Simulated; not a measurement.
# F6CrHgO6Ta2Cu2, PBE: a self-consistent calculation at fixed positions

Program: an electronic-structure code (development build), plane waves with its own PAW datasets. The cell is a stack of two films. It was generated, and needn't be a real material.

## Input

Lengths are in Å, energies in eV and positions fractional. Keys for the starting density, mixing and convergence are left out.

```yaml
crystal:
  lattice:
    - [5.076549, 0.008958, 0.000405]
    - [-2.516472, 4.476328, -0.024657]
    - [0.001204, -0.083319, 15.140003]
  atoms:
    - { symbol: F, position: [0.817395, 0.97753, 0.061003] }
    - { symbol: F, position: [0.551269, 0.309554, 0.026388] }
    - { symbol: F, position: [0.157581, 0.669755, 0.054241] }
    - { symbol: F, position: [0.249694, 0.021409, 0.190673] }
    - { symbol: F, position: [0.498393, 0.698762, 0.180909] }
    - { symbol: F, position: [0.835772, 0.296007, 0.178245] }
    - { symbol: Cr, position: [0.541835, 0.018235, 0.111484] }
    - { symbol: Hg, position: [0.91827, 0.696099, 0.271208] }
    - { symbol: O, position: [0.674881, 0.624518, 0.535704] }
    - { symbol: O, position: [0.964598, 0.228787, 0.845795] }
    - { symbol: Ta, position: [0.448543, 0.301264, 0.450538] }
    - { symbol: Ta, position: [0.761295, 0.91915, 0.759059] }
    - { symbol: O, position: [0.173895, 0.99933, 0.381635] }
    - { symbol: O, position: [0.48021, 0.591581, 0.693117] }
    - { symbol: O, position: [0.782347, 0.219455, 0.414946] }
    - { symbol: O, position: [0.086935, 0.867699, 0.7011] }
    - { symbol: Cu, position: [0.118436, 0.607865, 0.607415] }
    - { symbol: Cu, position: [0.409665, 0.233284, 0.891155] }
kpoints:
  mp_grid: { grid: [4, 4, 2], shift: [0.0, 0.5, 0.5] }
magnetization:
  spin_polarized: false
scf:
  occupations: { method: fermi_dirac }
  lower_state_search: "off"
hamiltonian:
  pseudopotentials: { kind: paw }
  xc: pbe
basis:
  ecutwfc: 420
```

## Result

- Free energy: -58548.9330 eV per cell, -3252.7185 eV per atom (its zero depends on the PAW datasets)
- Energy extrapolated to zero smearing: -58548.6779 eV per cell
- Valence electrons: 176
- k-points at the start of the run: 16
- Spin: not polarised

Electrons near each atom are the smooth valence density's integral over a sphere (radii in Å: F 0.96, Cr 1.40, Hg 1.40, O 0.95, Ta 1.40, Cu 1.40). The spheres may overlap, only waves up to 11 Å⁻¹ are summed, and the values aren't ionic charges.

| Atom | Electrons |
|---|---|
| F 1 | 6.68 |
| F 2 | 6.63 |
| F 3 | 6.57 |
| F 4 | 6.71 |
| F 5 | 6.65 |
| F 6 | 6.69 |
| Cr 7 | 14.85 |
| Hg 8 | 18.37 |
| O 9 | 5.51 |
| O 10 | 5.55 |
| Ta 11 | 11.47 |
| Ta 12 | 11.44 |
| O 13 | 5.68 |
| O 14 | 5.59 |
| O 15 | 5.46 |
| O 16 | 5.55 |
| Cu 17 | 18.00 |
| Cu 18 | 17.82 |

Long-wave Fourier components of the smooth valence density, as its integral over the cell times exp(-iG·r), in electrons:

| h k l | d, Å | Re | Im |
|---|---|---|---|
| 0 0 1 | 15.139 | 9.08 | -10.7 |
| 0 0 2 | 7.570 | -9.51 | -19.6 |
| 0 0 3 | 5.046 | -10.5 | -1.48 |
| 0 1 0 | 4.481 | 5.16 | 3.22 |
| 1 0 0 | 4.430 | -3.79 | 1.12 |
| 1 -1 0 | 4.404 | -5.69 | -28.1 |
| 0 1 -1 | 4.309 | 18.6 | -11.1 |
| 0 1 1 | 4.284 | 29.8 | -28.9 |
| 1 0 -1 | 4.257 | -33.0 | 6.20 |
| 1 0 1 | 4.245 | -7.53 | 2.23 |
| 1 -1 1 | 4.235 | -20.7 | 16.0 |
| 1 -1 -1 | 4.223 | 13.9 | -7.90 |
| 0 1 -2 | 3.874 | -50.0 | -35.1 |
| 0 1 2 | 3.837 | 31.2 | -19.2 |

This state isn't known to be the ground state.
